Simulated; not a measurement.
# Se4La3Sr, a composed functional: a self-consistent calculation at fixed positions

Program: an electronic-structure code (development build), plane waves with its own PAW datasets. The cell is a crystal's, with a point defect. It was generated, and needn't be a real material.

## Input

Lengths are in Å, energies in eV and positions fractional. Keys for the starting density, mixing and convergence are left out.

```yaml
crystal:
  lattice:
    - [-5.84551, 0.127806, 0.046234]
    - [-0.046234, 0.069027, 6.158846]
    - [2.818066, 5.841351, -3.033513]
  atoms:
    - { symbol: Se, position: [0.73014, 0.766002, 0.49319] }
    - { symbol: Se, position: [0.287731, 0.247758, 0.441275] }
    - { symbol: Se, position: [0.002271, 0.494429, 0.015364] }
    - { symbol: Se, position: [0.417395, 0.024884, 0.913438] }
    - { symbol: La, position: [0.958692, 0.982412, 0.928602] }
    - { symbol: Sr, position: [0.5439, 0.519341, 0.018793] }
    - { symbol: La, position: [0.81498, 0.227909, 0.480494] }
    - { symbol: La, position: [0.23042, 0.715902, 0.503787] }
kpoints:
  mp_grid: { grid: [4, 3, 3], shift: [0.5, 0.5, 0.0] }
magnetization:
  spin_polarized: false
scf:
  occupations: { method: fermi_dirac, width: 0.0504 }
  lower_state_search: "off"
hamiltonian:
  pseudopotentials: { kind: paw }
  xc: { exchange: r2scan, correlation: pbe }
total_charge: 1
basis:
  ecutwfc: 500
```

## Result

- Free energy: -44284.1700 eV per cell, -5535.5212 eV per atom (its zero depends on the PAW datasets)
- Energy extrapolated to zero smearing: -44284.1562 eV per cell
- Valence electrons: 106
- k-points at the start of the run: 18
- Spin: not polarised

Electrons near each atom are the smooth valence density's integral over a sphere (radii in Å: Se 1.40, La 1.40, Sr 1.40). The spheres may overlap, only waves up to 11 Å⁻¹ are summed, and the values aren't ionic charges.

| Atom | Electrons |
|---|---|
| Se 1 | 15.39 |
| Se 2 | 15.21 |
| Se 3 | 15.23 |
| Se 4 | 15.38 |
| La 5 | 8.30 |
| Sr 6 | 8.12 |
| La 7 | 8.14 |
| La 8 | 8.35 |

Long-wave Fourier components of the smooth valence density, as its integral over the cell times exp(-iG·r), in electrons:

| h k l | d, Å | Re | Im |
|---|---|---|---|
| 0 0 1 | 5.934 | -2.23 | 2.09 |
| 0 1 0 | 5.516 | 1.05 | -1.08 |
| 0 1 -1 | 5.416 | 1.12 | -14.1 |
| 1 0 0 | 5.333 | 0.97 | -3.60 |
| 1 0 -1 | 5.153 | 4.37 | -0.19 |
| 1 1 -1 | 4.269 | -1.14 | -8.94 |
| 1 -1 0 | 4.207 | 3.09 | -4.16 |
| 1 1 0 | 3.545 | -27.7 | -2.10 |
| 1 -1 1 | 3.458 | -20.6 | -15.4 |
| 1 -1 -1 | 3.407 | -26.3 | -2.31 |
| 1 1 -2 | 3.391 | -20.9 | 11.9 |
| 0 1 1 | 3.363 | -7.37 | 8.04 |
| 1 0 1 | 3.343 | 3.28 | -6.18 |
| 0 1 -2 | 3.295 | -16.8 | -15.0 |

This state isn't known to be the ground state.
